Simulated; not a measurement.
# Ce2, PBE with spin-orbit coupling: a self-consistent calculation at fixed positions

Program: an electronic-structure code (development build), plane waves with its own PAW datasets. The cell is strained, with displaced atoms. It was generated, and needn't be a real material.

## Input

Lengths are in Å, energies in eV and positions fractional. Keys for the starting density, mixing and convergence are left out.

```yaml
crystal:
  lattice:
    - [1.57441181, 3.06170888, 0.00355807]
    - [1.57335891, -3.06116657, -0.00399073]
    - [0.00073359, -0.00659248, -5.33895926]
  atoms:
    - { symbol: Ce, position: [0.08922938, 0.88021863, 0.76874857], spin: 1, spin_axis: [0.00014, -0.00123, -1.0] }
    - { symbol: Ce, position: [0.90021122, 0.10916509, 0.24880041], spin: 1, spin_axis: [0.00014, -0.00123, -1.0] }
kpoints:
  mp_grid: { grid: [6, 6, 4], shift: [0.5, 0.5, 0.5] }
magnetization:
  noncollinear: true
  spin_orbit: true
scf:
  occupations: { method: fermi_dirac }
hamiltonian:
  pseudopotentials: { kind: paw_fr }
  xc: pbe
basis:
  ecutwfc: 420
```

## Result

- Free energy: -13162.9665 eV per cell, -6581.4833 eV per atom (its zero depends on the PAW datasets)
- Energy extrapolated to zero smearing: -13162.8588 eV per cell
- Valence electrons: 24
- k-points at the start of the run: 72
- Spin: spinor wavefunctions, with every site's spin moment under 0.01 μB

Electrons near each atom are the smooth valence density's integral over a sphere (radii in Å: Ce 1.40). The spheres may overlap, only waves up to 11 Å⁻¹ are summed, and the values aren't ionic charges.

| Atom | Electrons |
|---|---|
| Ce 1 | 9.68 |
| Ce 2 | 9.68 |

Long-wave Fourier components of the smooth valence density, as its integral over the cell times exp(-iG·r), in electrons:

| h k l | d, Å | Re | Im |
|---|---|---|---|
| 0 0 1 | 5.339 | 1.12 | -0.06 |
| 1 -1 0 | 3.061 | 2.46 | 0.00 |
| 1 0 0 | 2.800 | 6.66 | 0.22 |
| 0 1 0 | 2.799 | 6.05 | 0.20 |
| 0 0 2 | 2.670 | -7.05 | 0.78 |
| 1 -1 -1 | 2.659 | -6.73 | -0.37 |
| 1 -1 1 | 2.653 | 6.96 | -0.39 |
| 1 0 -1 | 2.481 | -3.01 | -0.27 |
| 0 1 1 | 2.480 | -3.65 | 0.08 |
| 1 0 1 | 2.479 | 3.71 | -0.08 |
| 0 1 -1 | 2.478 | 4.26 | 0.38 |
| 1 -1 -2 | 2.014 | -1.08 | -0.12 |
| 1 -1 2 | 2.010 | -0.36 | 0.04 |
| 0 1 2 | 1.933 | -2.06 | 0.16 |

This state isn't known to be the ground state. An open f shell has many self-consistent states, and a run often ends in a higher one.
